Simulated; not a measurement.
# Pd2Tm6, a composed functional: a self-consistent calculation at fixed positions

Program: an electronic-structure code (development build), plane waves with its own PAW datasets. The cell is a known structure type with other elements put in, then strained and with its atoms displaced. It was generated, and needn't be a real material.

## Input

Lengths are in Å, energies in eV and positions fractional. Keys for the starting density, mixing and convergence are left out.

```yaml
crystal:
  lattice:
    - [5.876668, -0.00939, 0.001769]
    - [-0.00939, 5.882131, 0.005269]
    - [0.001769, 0.005269, 5.870942]
  atoms:
    - { symbol: Pd, position: [0.998404, 0.996985, 0.999832] }
    - { symbol: Pd, position: [0.503454, 0.499417, 0.498261] }
    - { symbol: Tm, position: [0.243758, 0.004188, 0.506834] }
    - { symbol: Tm, position: [0.499033, 0.745967, 0.004059] }
    - { symbol: Tm, position: [0.736403, 0.015594, 0.502095] }
    - { symbol: Tm, position: [0.496023, 0.242267, 0.989752] }
    - { symbol: Tm, position: [0.003761, 0.493901, 0.750886] }
    - { symbol: Tm, position: [0.005362, 0.505995, 0.247433] }
kpoints:
  mp_grid: { grid: [3, 3, 3], shift: [0.5, 0.5, 0.0] }
magnetization:
  spin_polarized: false
scf:
  occupations: { method: fermi_dirac }
  lower_state_search: "off"
hamiltonian:
  pseudopotentials: { kind: paw }
  xc: { exchange: pbe, correlation: lyp }
basis:
  ecutwfc: 420
```

## Result

- Free energy: -91349.4328 eV per cell, -11418.6791 eV per atom (its zero depends on the PAW datasets)
- Energy extrapolated to zero smearing: -91348.4423 eV per cell
- Valence electrons: 174
- k-points at the start of the run: 14
- Spin: not polarised

Electrons near each atom are the smooth valence density's integral over a sphere (radii in Å: Pd 1.40, Tm 1.40). The spheres may overlap, only waves up to 11 Å⁻¹ are summed, and the values aren't ionic charges.

| Atom | Electrons |
|---|---|
| Pd 1 | 17.21 |
| Pd 2 | 17.21 |
| Tm 3 | 20.99 |
| Tm 4 | 20.98 |
| Tm 5 | 20.99 |
| Tm 6 | 20.99 |
| Tm 7 | 20.99 |
| Tm 8 | 20.99 |

Long-wave Fourier components of the smooth valence density, as its integral over the cell times exp(-iG·r), in electrons:

| h k l | d, Å | Re | Im |
|---|---|---|---|
| 0 1 0 | 5.882 | 0.40 | -2.29 |
| 1 0 0 | 5.877 | -0.96 | -1.36 |
| 0 0 1 | 5.871 | 0.42 | 1.79 |
| 1 -1 0 | 4.164 | -10.4 | 0.32 |
| 0 1 1 | 4.159 | -4.97 | 3.95 |
| 1 0 1 | 4.155 | -6.50 | -1.25 |
| 1 0 -1 | 4.152 | -7.29 | -0.19 |
| 0 1 -1 | 4.152 | -11.2 | 1.40 |
| 1 1 0 | 4.151 | -8.48 | 1.16 |
| 1 -1 -1 | 3.398 | 0.63 | 0.61 |
| 1 -1 1 | 3.395 | 2.44 | 0.35 |
| 1 1 1 | 3.392 | -1.06 | 0.29 |
| 1 1 -1 | 3.386 | -1.93 | 0.81 |
| 0 2 0 | 2.941 | 54.0 | -5.61 |

This state isn't known to be the ground state.
